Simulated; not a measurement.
# Li4Be2Si2O7, a composed functional: a self-consistent calculation at fixed positions

Program: an electronic-structure code (development build), plane waves with its own PAW datasets. The cell is a crystal's, with a point defect. It was generated, and needn't be a real material.

## Input

Lengths are in Å, energies in eV and positions fractional. Keys for the starting density, mixing and convergence are left out.

```yaml
crystal:
  lattice:
    - [4.974802, -0.117158, 0.011543]
    - [-0.123918, 4.969203, 0.056808]
    - [-0.022415, 0.071233, 6.188823]
  atoms:
    - { symbol: Li, position: [0.009299, 0.17567, 0.563985] }
    - { symbol: Li, position: [0.523391, 0.829443, 0.051196] }
    - { symbol: Li, position: [0.479502, 0.322912, 0.780411] }
    - { symbol: Li, position: [0.97806, 0.686077, 0.263511] }
    - { symbol: Be, position: [0.513162, 0.301059, 0.247961] }
    - { symbol: Be, position: [0.021191, 0.677772, 0.75628] }
    - { symbol: Si, position: [0.993441, 0.154683, 0.982543] }
    - { symbol: Si, position: [0.461755, 0.820382, 0.492974] }
    - { symbol: O, position: [0.347922, 0.14642, 0.044437] }
    - { symbol: O, position: [0.849723, 0.834135, 0.562308] }
    - { symbol: O, position: [0.439714, 0.146504, 0.465705] }
    - { symbol: O, position: [0.923431, 0.828668, 0.955386] }
    - { symbol: O, position: [0.423065, 0.628967, 0.221364] }
    - { symbol: O, position: [0.950469, 0.352098, 0.746687] }
    - { symbol: O, position: [0.848736, 0.352641, 0.205724] }
kpoints:
  mp_grid: { grid: [4, 4, 3], shift: [0.5, 0.5, 0.0] }
magnetization:
  spin_polarized: false
scf:
  occupations: { method: gaussian, width: 0.0126 }
  lower_state_search: "off"
hamiltonian:
  pseudopotentials: { kind: paw }
  xc: { exchange: r2scan, correlation: pbe }
total_charge: -1
basis:
  ecutwfc: 500
```

## Result

- Free energy: -6271.7877 eV per cell, -418.1192 eV per atom (its zero depends on the PAW datasets)
- Energy extrapolated to zero smearing: -6271.7874 eV per cell
- Valence electrons: 67
- k-points at the start of the run: 24
- Spin: not polarised

Electrons near each atom are the smooth valence density's integral over a sphere (radii in Å: Li 1.40, Be 1.31, Si 1.40, O 0.95). The spheres may overlap, only waves up to 11 Å⁻¹ are summed, and the values aren't ionic charges.

| Atom | Electrons |
|---|---|
| Li 1 | 5.18 |
| Li 2 | 5.20 |
| Li 3 | 2.99 |
| Li 4 | 3.58 |
| Be 5 | 4.18 |
| Be 6 | 3.92 |
| Si 7 | 5.38 |
| Si 8 | 4.45 |
| O 9 | 5.87 |
| O 10 | 5.80 |
| O 11 | 5.95 |
| O 12 | 5.95 |
| O 13 | 5.84 |
| O 14 | 5.94 |
| O 15 | 5.79 |

Long-wave Fourier components of the smooth valence density, as its integral over the cell times exp(-iG·r), in electrons:

| h k l | d, Å | Re | Im |
|---|---|---|---|
| 0 0 1 | 6.188 | 2.87 | -4.10 |
| 1 0 0 | 4.970 | 3.37 | 3.70 |
| 0 1 0 | 4.964 | 3.22 | -3.57 |
| 0 1 1 | 3.916 | 1.17 | 3.60 |
| 1 0 -1 | 3.876 | 4.75 | -12.2 |
| 1 0 1 | 3.874 | -0.84 | 7.76 |
| 0 1 -1 | 3.829 | -3.83 | -3.46 |
| 1 -1 0 | 3.600 | 1.92 | -4.10 |
| 1 1 0 | 3.430 | -6.49 | -0.10 |
| 1 -1 -1 | 3.135 | 1.22 | -5.15 |
| 0 0 2 | 3.094 | 2.65 | -7.10 |
| 1 -1 1 | 3.089 | 0.54 | 2.51 |
| 1 1 1 | 3.020 | -2.23 | -6.40 |
| 1 1 -1 | 2.981 | 4.91 | 0.87 |

This state isn't known to be the ground state.
